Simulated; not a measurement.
# Mn2P2Ca, a composed functional: a self-consistent calculation at fixed positions

Program: an electronic-structure code (development build), plane waves with its own PAW datasets. The cell is a known structure type with other elements put in, at an estimated volume. It was generated, and needn't be a real material.

## Input

Lengths are in Å, energies in eV and positions fractional. Keys for the starting density, mixing and convergence are left out.

```yaml
crystal:
  lattice:
    - [1.973703, 3.418553, 0.0]
    - [-1.973703, 3.418553, 0.0]
    - [0.0, 0.0, 6.682631]
  atoms:
    - { symbol: Mn, position: [0.3333, 0.3334, 0.6318], spin: 4.5 }
    - { symbol: Mn, position: [0.6667, 0.6666, 0.3682], spin: 4.5 }
    - { symbol: P, position: [0.3333, 0.3334, 0.2606], spin: 0.0 }
    - { symbol: P, position: [0.6667, 0.6666, 0.7394], spin: 0.0 }
    - { symbol: Ca, position: [0.0, 0.0, 0.0], spin: 0.0 }
kpoints:
  mp_grid: { grid: [5, 5, 3], shift: [0, 0, 0] }
magnetization:
  spin_polarized: true
scf:
  occupations: { method: fermi_dirac }
hamiltonian:
  pseudopotentials: { kind: paw }
  xc:
    exchange: pbe
    correlation: pbe
    exx: [{ coeff: 0.156, omega: 0.982 }, { coeff: 0.125 }]
basis:
  ecutwfc: 420
```

## Result

- Free energy: -11130.1694 eV per cell, -2226.0339 eV per atom (its zero depends on the PAW datasets)
- Energy extrapolated to zero smearing: -11130.1608 eV per cell
- Valence electrons: 50
- k-points at the start of the run: 24
- Spin: collinear
- Total spin moment of the cell: about 0.0 μB

Electrons near each atom are the smooth valence density's integral over a sphere (radii in Å: Mn 1.40, P 1.39, Ca 1.40). The spheres may overlap, only waves up to 11 Å⁻¹ are summed, and the values aren't ionic charges. The spin moments are the program's own, from other spheres that don't overlap.

| Atom | Electrons | Spin moment, μB |
|---|---|---|
| Mn 1 | 14.41 | -3.81 |
| Mn 2 | 14.41 | 3.81 |
| P 3 | 4.87 | 0.01 |
| P 4 | 4.87 | -0.01 |
| Ca 5 | 8.54 | 0.00 |

Long-wave Fourier components of the smooth valence density, as its integral over the cell times exp(-iG·r), in electrons:

| h k l | d, Å | Re | Im |
|---|---|---|---|
| 0 0 1 | 6.683 | -10.5 | 0.00 |
| 0 1 0 | 3.419 | -7.28 | 0.00 |
| 1 0 0 | 3.419 | -7.26 | 0.00 |
| 1 1 0 | 3.419 | -7.26 | 0.00 |
| 0 0 2 | 3.341 | -0.26 | 0.00 |
| 0 1 1 | 3.043 | 22.9 | 0.00 |
| 0 1 -1 | 3.043 | 2.86 | 0.00 |
| 1 0 1 | 3.043 | 22.9 | 0.00 |
| 1 0 -1 | 3.043 | 2.85 | 0.00 |
| 1 1 1 | 3.043 | 2.85 | 0.00 |
| 1 1 -1 | 3.043 | 22.9 | 0.00 |
| 0 1 2 | 2.389 | -8.80 | 0.00 |
| 0 1 -2 | 2.389 | 21.2 | 0.00 |
| 1 0 2 | 2.389 | -8.81 | 0.00 |

This state isn't known to be the ground state.
